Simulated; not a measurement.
# ReFeO2, HSE06: a self-consistent calculation at fixed positions

Program: an electronic-structure code (development build), plane waves with its own PAW datasets. The cell is a known structure type with other elements put in, at an estimated volume. It was generated, and needn't be a real material.

## Input

Lengths are in Å, energies in eV and positions fractional. Keys for the starting density, mixing and convergence are left out.

```yaml
crystal:
  lattice:
    - [0.76849316, -2.92618862, 0.0]
    - [0.0, 1.56400441, -2.58980417]
    - [5.18680317, 2.92618862, 0.0]
  atoms:
    - { symbol: Re, position: [0.0, 0.0, 0.0], spin: 2.0 }
    - { symbol: Fe, position: [0.5, 0.5, 0.5], spin: 4.0 }
    - { symbol: O, position: [0.11111, 0.88889, 0.33333] }
    - { symbol: O, position: [0.88889, 0.11111, 0.66667] }
kpoints:
  mp_grid: { grid: [7, 7, 3], shift: [0, 0, 0] }
magnetization:
  spin_polarized: true
scf:
  occupations: { method: fermi_dirac, width: 0.0134 }
hamiltonian:
  pseudopotentials: { kind: paw }
  xc: hse06
basis:
  ecutwfc: 420
```

## Result

- Free energy: -16480.8877 eV per cell, -4120.2219 eV per atom (its zero depends on the PAW datasets)
- Energy extrapolated to zero smearing: -16480.8873 eV per cell
- Valence electrons: 43
- k-points at the start of the run: 44
- Spin: collinear
- Total spin moment of the cell: about 2.8 μB

Electrons near each atom are the smooth valence density's integral over a sphere (radii in Å: Re 1.40, Fe 1.40, O 0.95). The spheres may overlap, only waves up to 11 Å⁻¹ are summed, and the values aren't ionic charges. The spin moments are the program's own, from other spheres that don't overlap.

| Atom | Electrons | Spin moment, μB |
|---|---|---|
| Re 1 | 13.88 | -0.75 |
| Fe 2 | 16.07 | 3.82 |
| O 3 | 5.92 | 0.13 |
| O 4 | 5.92 | 0.13 |

Long-wave Fourier components of the smooth valence density, as its integral over the cell times exp(-iG·r), in electrons:

| h k l | d, Å | Re | Im |
|---|---|---|---|
| 0 0 1 | 5.693 | -7.21 | 0.00 |
| 0 0 2 | 2.847 | 14.5 | 0.00 |
| 1 0 0 | 2.590 | 2.67 | 0.00 |
| 0 1 0 | 2.590 | 2.67 | 0.00 |
| 1 -1 -1 | 2.590 | 2.67 | 0.00 |
| 0 1 1 | 2.505 | 17.8 | 0.00 |
| 1 0 -1 | 2.505 | 17.8 | 0.00 |
| 1 -1 0 | 2.505 | 17.8 | 0.00 |
| 1 0 1 | 2.233 | 8.10 | 0.00 |
| 0 1 -1 | 2.233 | 8.10 | 0.00 |
| 1 -1 -2 | 2.233 | 8.09 | 0.00 |
| 0 1 2 | 2.079 | -9.88 | 0.00 |
| 1 0 -2 | 2.079 | -9.88 | 0.00 |
| 1 -1 1 | 2.079 | -9.88 | 0.00 |

This state isn't known to be the ground state. A hybrid can settle in a wrong state on a partly filled d or f shell, so these values are doubtful.
